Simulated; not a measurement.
# Pb6Pd10, a composed functional: a self-consistent calculation at fixed positions

Program: an electronic-structure code (development build), plane waves with its own PAW datasets. The cell is a known structure type with other elements put in, then strained and with its atoms displaced. It was generated, and needn't be a real material.

## Input

Lengths are in Å, energies in eV and positions fractional. Keys for the starting density, mixing and convergence are left out.

```yaml
crystal:
  lattice:
    - [5.735036, 0.022562, -0.007435]
    - [0.04375, 11.13477, 0.122987]
    - [-0.005528, 0.047159, 4.345205]
  atoms:
    - { symbol: Pb, position: [0.318573, 0.390391, 0.498166] }
    - { symbol: Pb, position: [0.675021, 0.605323, 0.498133] }
    - { symbol: Pb, position: [0.811595, 0.103171, 0.510252] }
    - { symbol: Pb, position: [0.186079, 0.886842, 0.506844] }
    - { symbol: Pd, position: [0.000333, 0.492642, 0.01043] }
    - { symbol: Pd, position: [0.500585, 0.001164, 0.994586] }
    - { symbol: Pb, position: [0.003113, 0.99854, 0.99704] }
    - { symbol: Pb, position: [0.506274, 0.499022, 0.996083] }
    - { symbol: Pd, position: [0.329197, 0.1516, 0.499621] }
    - { symbol: Pd, position: [0.653294, 0.85028, 0.486939] }
    - { symbol: Pd, position: [0.834962, 0.35289, 0.489279] }
    - { symbol: Pd, position: [0.155074, 0.652217, 0.497944] }
    - { symbol: Pd, position: [0.0818, 0.233522, 0.000636] }
    - { symbol: Pd, position: [0.905937, 0.767835, 0.000383] }
    - { symbol: Pd, position: [0.589763, 0.270084, 0.994012] }
    - { symbol: Pd, position: [0.412096, 0.73225, 0.996011] }
kpoints:
  mp_grid: { grid: [3, 2, 4], shift: [0.5, 0.0, 0.0] }
magnetization:
  spin_polarized: false
scf:
  occupations: { method: fermi_dirac }
  lower_state_search: "off"
hamiltonian:
  pseudopotentials: { kind: paw }
  xc: { exchange: { pbe: 0.47, slater: 0.53 }, correlation: lyp }
basis:
  ecutwfc: 420
```

## Result

- Free energy: -138810.4835 eV per cell, -8675.6552 eV per atom (its zero depends on the PAW datasets)
- Energy extrapolated to zero smearing: -138810.3411 eV per cell
- Valence electrons: 264
- k-points at the start of the run: 14
- Spin: not polarised

Electrons near each atom are the smooth valence density's integral over a sphere (radii in Å: Pb 1.40, Pd 1.40). The spheres may overlap, only waves up to 11 Å⁻¹ are summed, and the values aren't ionic charges.

| Atom | Electrons |
|---|---|
| Pb 1 | 12.31 |
| Pb 2 | 12.32 |
| Pb 3 | 12.29 |
| Pb 4 | 12.32 |
| Pd 5 | 17.26 |
| Pd 6 | 17.25 |
| Pb 7 | 12.50 |
| Pb 8 | 12.54 |
| Pd 9 | 17.34 |
| Pd 10 | 17.36 |
| Pd 11 | 17.35 |
| Pd 12 | 17.35 |
| Pd 13 | 17.34 |
| Pd 14 | 17.33 |
| Pd 15 | 17.36 |
| Pd 16 | 17.35 |

Long-wave Fourier components of the smooth valence density, as the integral over the cell of the density times exp(-iG·r), in electrons:

| h k l | d, Å | Re | Im |
|---|---|---|---|
| 0 1 0 | 11.133 | -0.62 | -0.30 |
| 1 0 0 | 5.735 | -0.74 | 0.92 |
| 0 2 0 | 5.566 | -17.2 | 3.13 |
| 1 1 0 | 5.115 | -7.86 | -2.44 |
| 1 -1 0 | 5.082 | -8.42 | 0.20 |
| 0 0 1 | 4.344 | 9.00 | -0.75 |
| 0 1 1 | 4.077 | 0.47 | 1.05 |
| 0 1 -1 | 4.017 | -0.55 | -3.30 |
| 1 2 0 | 4.010 | -18.3 | 1.84 |
| 1 -2 0 | 3.978 | 17.3 | 1.90 |
| 0 3 0 | 3.711 | 0.60 | -3.39 |
| 1 0 -1 | 3.467 | -0.52 | 3.23 |
| 0 2 1 | 3.462 | 3.05 | 1.27 |
| 1 0 1 | 3.458 | 1.82 | 0.07 |

This state isn't known to be the ground state.
